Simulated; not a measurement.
# Ba2YbTaO6, a composed functional +U: a self-consistent calculation at fixed positions

Program: an electronic-structure code (development build), plane waves with its own PAW datasets. The cell is strained, with displaced atoms. It was generated, and needn't be a real material.

## Input

Lengths are in Å, energies in eV and positions fractional. Keys for the starting density, mixing and convergence are left out.

```yaml
crystal:
  lattice:
    - [-0.083921, 4.175184, 4.227228]
    - [4.141573, -0.218194, 4.361501]
    - [3.901213, 4.069098, 0.022165]
  atoms:
    - { symbol: Ba, position: [0.260332, 0.279684, 0.233987] }
    - { symbol: Ba, position: [0.750438, 0.71379, 0.743455] }
    - { symbol: Yb, position: [0.484988, 0.517377, 0.480696] }
    - { symbol: Ta, position: [0.002425, 0.997471, 0.011127] }
    - { symbol: O, position: [0.743946, 0.231385, 0.246449] }
    - { symbol: O, position: [0.250511, 0.760235, 0.234213] }
    - { symbol: O, position: [0.22805, 0.772292, 0.766391] }
    - { symbol: O, position: [0.757303, 0.248058, 0.768963] }
    - { symbol: O, position: [0.260427, 0.222946, 0.774102] }
    - { symbol: O, position: [0.759134, 0.764755, 0.22519] }
kpoints:
  mp_grid: { grid: [4, 4, 4], shift: [0.5, 0.0, 0.5] }
magnetization:
  spin_polarized: false
scf:
  occupations: { method: fermi_dirac }
hamiltonian:
  pseudopotentials: { kind: paw }
  xc: { exchange: r2scan, correlation: pbe }
  hubbard:
    projectors: all-electron-ortho-atomic
    sites: [{ species: Yb, l: f, u_eff: 4.98 }]
basis:
  ecutwfc: 500
```

## Result

- Free energy: -39100.8262 eV per cell, -3910.0826 eV per atom (its zero depends on the PAW datasets)
- Energy extrapolated to zero smearing: -39100.7607 eV per cell
- Valence electrons: 93
- k-points at the start of the run: 32
- Spin: not polarised

Electrons near each atom are the smooth valence density's integral over a sphere (radii in Å: Ba 1.40, Yb 1.40, Ta 1.40, O 0.95). The spheres may overlap, only waves up to 11 Å⁻¹ are summed, and the values aren't ionic charges.

| Atom | Electrons |
|---|---|
| Ba 1 | 7.37 |
| Ba 2 | 7.38 |
| Yb 3 | 22.39 |
| Ta 4 | 11.87 |
| O 5 | 5.83 |
| O 6 | 5.83 |
| O 7 | 5.82 |
| O 8 | 5.73 |
| O 9 | 5.74 |
| O 10 | 5.76 |

Eigenvalues of the Hubbard occupation matrices (for one spin):

- Yb 3 4f: 0.61 1.00 1.00 1.00 1.00 1.00 1.00

Long-wave Fourier components of the smooth valence density, as the integral over the cell of the density times exp(-iG·r), in electrons:

| h k l | d, Å | Re | Im |
|---|---|---|---|
| 0 1 0 | 5.068 | -9.94 | 2.29 |
| 1 0 0 | 4.859 | -10.3 | -1.94 |
| 1 1 1 | 4.725 | -5.79 | -2.56 |
| 0 0 1 | 4.686 | -6.62 | -2.99 |
| 1 1 0 | 4.280 | 27.9 | 0.39 |
| 1 0 1 | 4.221 | 27.0 | 3.22 |
| 0 1 1 | 4.052 | 27.7 | -0.57 |
| 1 -1 0 | 3.043 | 20.3 | 0.93 |
| 0 1 -1 | 3.042 | 20.5 | -3.48 |
| 1 2 1 | 2.997 | 20.1 | -1.08 |
| 2 1 1 | 2.970 | 19.6 | 5.52 |
| 1 0 -1 | 2.891 | 19.7 | -1.47 |
| 1 1 2 | 2.816 | 18.6 | 3.96 |
| 1 2 0 | 2.629 | -7.21 | 2.04 |

This state isn't known to be the ground state.
